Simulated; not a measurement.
# O6PtNa2H6, LDA: a self-consistent calculation at fixed positions

Program: an electronic-structure code (development build), plane waves with its own PAW datasets. The cell matches entry 1524013 of the Crystallography Open Database, at 0.998 times its volume per atom.

## Input

Lengths are in Å, energies in eV and positions fractional. Keys for the starting density, mixing and convergence are left out.

```yaml
crystal:
  lattice:
    - [2.913792, 5.046832, 0.0]
    - [-2.913792, 5.046832, 0.0]
    - [0.0, 0.0, 4.752215]
  atoms:
    - { symbol: O, position: [0.296, 0.727, 0.256] }
    - { symbol: O, position: [0.977, 0.296, 0.256] }
    - { symbol: O, position: [0.727, 0.977, 0.256] }
    - { symbol: O, position: [0.704, 0.273, 0.744] }
    - { symbol: O, position: [0.023, 0.704, 0.744] }
    - { symbol: O, position: [0.273, 0.023, 0.744] }
    - { symbol: Pt, position: [0.0, 0.0, 0.0] }
    - { symbol: Na, position: [0.3333, 0.3334, 0.0] }
    - { symbol: Na, position: [0.6667, 0.6666, 0.0] }
    - { symbol: H, position: [0.346, 0.803, 0.404] }
    - { symbol: H, position: [0.851, 0.346, 0.404] }
    - { symbol: H, position: [0.803, 0.851, 0.404] }
    - { symbol: H, position: [0.654, 0.197, 0.596] }
    - { symbol: H, position: [0.149, 0.654, 0.596] }
    - { symbol: H, position: [0.197, 0.149, 0.596] }
kpoints:
  mp_grid: { grid: [4, 4, 4], shift: [0.0, 0.0, 0.5] }
magnetization:
  spin_polarized: false
scf:
  occupations: { method: fermi_dirac }
  lower_state_search: "off"
hamiltonian:
  pseudopotentials: { kind: paw }
  xc: lda
basis:
  ecutwfc: 420
```

## Result

- Free energy: -18604.6404 eV per cell, -1240.3094 eV per atom (its zero depends on the PAW datasets)
- Energy extrapolated to zero smearing: -18604.6403 eV per cell
- Valence electrons: 78
- k-points at the start of the run: 32
- Spin: not polarised

Electrons near each atom are the smooth valence density's integral over a sphere (radii in Å: O 0.95, Pt 1.40, Na 1.40, H 0.66). The spheres may overlap, only waves up to 11 Å⁻¹ are summed, and the values aren't ionic charges.

| Atom | Electrons |
|---|---|
| O 1 | 5.81 |
| O 2 | 5.82 |
| O 3 | 5.82 |
| O 4 | 5.81 |
| O 5 | 5.82 |
| O 6 | 5.82 |
| Pt 7 | 17.21 |
| Na 8 | 8.41 |
| Na 9 | 8.41 |
| H 10 | 1.09 |
| H 11 | 1.09 |
| H 12 | 1.09 |
| H 13 | 1.09 |
| H 14 | 1.09 |
| H 15 | 1.09 |

Long-wave Fourier components of the smooth valence density, as its integral over the cell times exp(-iG·r), in electrons:

| h k l | d, Å | Re | Im |
|---|---|---|---|
| 0 1 0 | 5.047 | 13.5 | 0.00 |
| 1 0 0 | 5.047 | 13.5 | 0.00 |
| 1 1 0 | 5.047 | 13.5 | 0.00 |
| 0 0 1 | 4.752 | 25.0 | 0.00 |
| 0 1 1 | 3.460 | 6.56 | 0.00 |
| 0 1 -1 | 3.460 | 1.93 | 0.00 |
| 1 0 1 | 3.460 | 6.57 | 0.00 |
| 1 0 -1 | 3.460 | 1.94 | 0.00 |
| 1 1 1 | 3.460 | 1.94 | 0.00 |
| 1 1 -1 | 3.460 | 6.57 | 0.00 |
| 1 -1 0 | 2.914 | 10.8 | 0.00 |
| 1 2 0 | 2.914 | 10.8 | 0.00 |
| 2 1 0 | 2.914 | 10.8 | 0.00 |
| 0 2 0 | 2.523 | -4.99 | 0.00 |

This state isn't known to be the ground state.
